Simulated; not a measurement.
# Zn4Tl2S8, r2SCAN: a self-consistent calculation at fixed positions

Program: an electronic-structure code (development build), plane waves with its own PAW datasets. The cell is a known structure type with other elements put in, at an estimated volume. It was generated, and needn't be a real material.

## Input

Lengths are in Å, energies in eV and positions fractional. Keys for the starting density, mixing and convergence are left out.

```yaml
crystal:
  lattice:
    - [-4.293363, 4.293363, 3.960526]
    - [4.293363, -4.293363, 3.960526]
    - [4.293363, 4.293363, -3.960526]
  atoms:
    - { symbol: Zn, position: [0.375, 0.282, 0.407] }
    - { symbol: Zn, position: [0.718, 0.125, 0.093] }
    - { symbol: Zn, position: [0.875, 0.968, 0.593] }
    - { symbol: Zn, position: [0.032, 0.625, 0.907] }
    - { symbol: Tl, position: [0.5, 0.5, 0.0] }
    - { symbol: Tl, position: [0.25, 0.75, 0.5] }
    - { symbol: S, position: [0.6266, 0.4455, 0.7969] }
    - { symbol: S, position: [0.5545, 0.3514, 0.1811] }
    - { symbol: S, position: [0.6486, 0.8297, 0.2031] }
    - { symbol: S, position: [0.1703, 0.3734, 0.8189] }
    - { symbol: S, position: [0.1234, 0.4203, 0.3189] }
    - { symbol: S, position: [0.1955, 0.8766, 0.2969] }
    - { symbol: S, position: [0.1014, 0.8045, 0.6811] }
    - { symbol: S, position: [0.5797, 0.8986, 0.7031] }
kpoints:
  mp_grid: { grid: [3, 3, 3], shift: [0.5, 0.5, 0.5] }
magnetization:
  spin_polarized: false
scf:
  occupations: { method: fermi_dirac }
  lower_state_search: "off"
hamiltonian:
  pseudopotentials: { kind: paw }
  xc: r2scan
basis:
  ecutwfc: 500
```

## Result

- Free energy: -43448.6897 eV per cell, -3103.4778 eV per atom (its zero depends on the PAW datasets)
- Energy extrapolated to zero smearing: -43448.5714 eV per cell
- Valence electrons: 122
- k-points at the start of the run: 6
- Spin: not polarised

Electrons near each atom are the smooth valence density's integral over a sphere (radii in Å: Zn 1.40, Tl 1.40, S 1.32). The spheres may overlap, only waves up to 11 Å⁻¹ are summed, and the values aren't ionic charges.

| Atom | Electrons |
|---|---|
| Zn 1 | 11.16 |
| Zn 2 | 11.16 |
| Zn 3 | 11.16 |
| Zn 4 | 11.16 |
| Tl 5 | 13.31 |
| Tl 6 | 13.31 |
| S 7 | 5.90 |
| S 8 | 5.90 |
| S 9 | 5.90 |
| S 10 | 5.90 |
| S 11 | 5.90 |
| S 12 | 5.90 |
| S 13 | 5.90 |
| S 14 | 5.90 |

Long-wave Fourier components of the smooth valence density, as its integral over the cell times exp(-iG·r), in electrons:

| h k l | d, Å | Re | Im |
|---|---|---|---|
| 0 1 0 | 5.822 | -6.07 | 6.07 |
| 0 1 -1 | 5.822 | -6.07 | -6.07 |
| 1 0 0 | 5.822 | -6.07 | -6.07 |
| 1 0 -1 | 5.822 | -6.07 | 6.07 |
| 1 -1 1 | 4.293 | -5.00 | 0.00 |
| 1 -1 -1 | 4.293 | -5.00 | 0.00 |
| 0 1 1 | 3.455 | -29.7 | -7.50 |
| 0 1 -2 | 3.455 | -7.50 | 29.7 |
| 1 0 1 | 3.455 | -7.50 | 29.7 |
| 1 0 -2 | 3.455 | -29.7 | -7.50 |
| 1 -2 0 | 3.455 | -7.50 | 29.7 |
| 1 -2 1 | 3.455 | -29.7 | -7.50 |
| 2 -1 0 | 3.455 | -29.7 | 7.50 |
| 2 -1 -1 | 3.455 | -7.50 | -29.7 |

This state isn't known to be the ground state.
